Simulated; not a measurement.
# La6As2O6, a composed functional: a self-consistent calculation at fixed positions

Program: an electronic-structure code (development build), plane waves with its own PAW datasets. The cell is a known structure type with other elements put in, then strained and with its atoms displaced. It was generated, and needn't be a real material.

## Input

Lengths are in Å, energies in eV and positions fractional. Keys for the starting density, mixing and convergence are left out.

```yaml
crystal:
  lattice:
    - [0.067089, 4.129917, -0.053901]
    - [6.730825, -1.951733, 0.013812]
    - [-0.950561, 2.190505, -10.8093]
  atoms:
    - { symbol: La, position: [0.59054, 0.79375, 0.550993] }
    - { symbol: La, position: [0.398414, 0.210256, 0.45447] }
    - { symbol: La, position: [0.58916, 0.35938, 0.110501] }
    - { symbol: La, position: [0.349539, 0.657834, 0.895755] }
    - { symbol: La, position: [0.155857, 0.110847, 0.809962] }
    - { symbol: La, position: [0.877968, 0.908194, 0.199358] }
    - { symbol: As, position: [0.15441, 0.564796, 0.309687] }
    - { symbol: As, position: [0.848819, 0.430483, 0.68436] }
    - { symbol: O, position: [0.169308, 0.954722, 0.593558] }
    - { symbol: O, position: [0.797683, 0.020978, 0.416677] }
    - { symbol: O, position: [0.414031, 0.085546, 0.184757] }
    - { symbol: O, position: [0.591896, 0.924039, 0.786679] }
    - { symbol: O, position: [0.110251, 0.305404, 0.994775] }
    - { symbol: O, position: [0.842166, 0.685255, 0.000921] }
kpoints:
  mp_grid: { grid: [5, 3, 2], shift: [0.0, 0.5, 0.0] }
magnetization:
  spin_polarized: false
scf:
  occupations: { method: fermi_dirac, width: 0.0469 }
  lower_state_search: "off"
hamiltonian:
  pseudopotentials: { kind: paw }
  xc: { exchange: { pbe: 0.29, rpbe: 0.71 }, correlation: lyp }
basis:
  ecutwfc: 420
```

## Result

- Free energy: -50670.4398 eV per cell, -3619.3171 eV per atom (its zero depends on the PAW datasets)
- Energy extrapolated to zero smearing: -50670.4398 eV per cell
- Valence electrons: 132
- k-points at the start of the run: 16
- Spin: not polarised

Electrons near each atom are the smooth valence density's integral over a sphere (radii in Å: La 1.40, As 1.40, O 0.95). The spheres may overlap, only waves up to 11 Å⁻¹ are summed, and the values aren't ionic charges.

| Atom | Electrons |
|---|---|
| La 1 | 8.31 |
| La 2 | 8.19 |
| La 3 | 8.43 |
| La 4 | 8.35 |
| La 5 | 8.27 |
| La 6 | 8.27 |
| As 7 | 14.07 |
| As 8 | 14.04 |
| O 9 | 5.73 |
| O 10 | 5.75 |
| O 11 | 5.78 |
| O 12 | 5.71 |
| O 13 | 5.70 |
| O 14 | 5.70 |

Long-wave Fourier components of the smooth valence density, as its integral over the cell times exp(-iG·r), in electrons:

| h k l | d, Å | Re | Im |
|---|---|---|---|
| 0 0 1 | 10.781 | -2.43 | 0.49 |
| 0 1 0 | 6.734 | -0.30 | -0.26 |
| 0 1 -1 | 5.957 | -8.50 | -1.98 |
| 0 1 1 | 5.495 | -7.72 | 0.10 |
| 0 0 2 | 5.391 | -7.36 | -2.29 |
| 0 1 -2 | 4.405 | 8.45 | 0.57 |
| 0 1 2 | 4.036 | -3.50 | -0.27 |
| 1 0 0 | 3.920 | 5.28 | -1.23 |
| 1 0 1 | 3.918 | -6.30 | -1.14 |
| 1 -1 1 | 3.880 | 8.38 | -3.12 |
| 1 -1 0 | 3.811 | -5.03 | 0.44 |
| 0 0 3 | 3.594 | 3.81 | 0.71 |
| 1 -1 2 | 3.509 | -7.58 | -0.65 |
| 1 0 -1 | 3.487 | 7.32 | -2.04 |

This state isn't known to be the ground state.
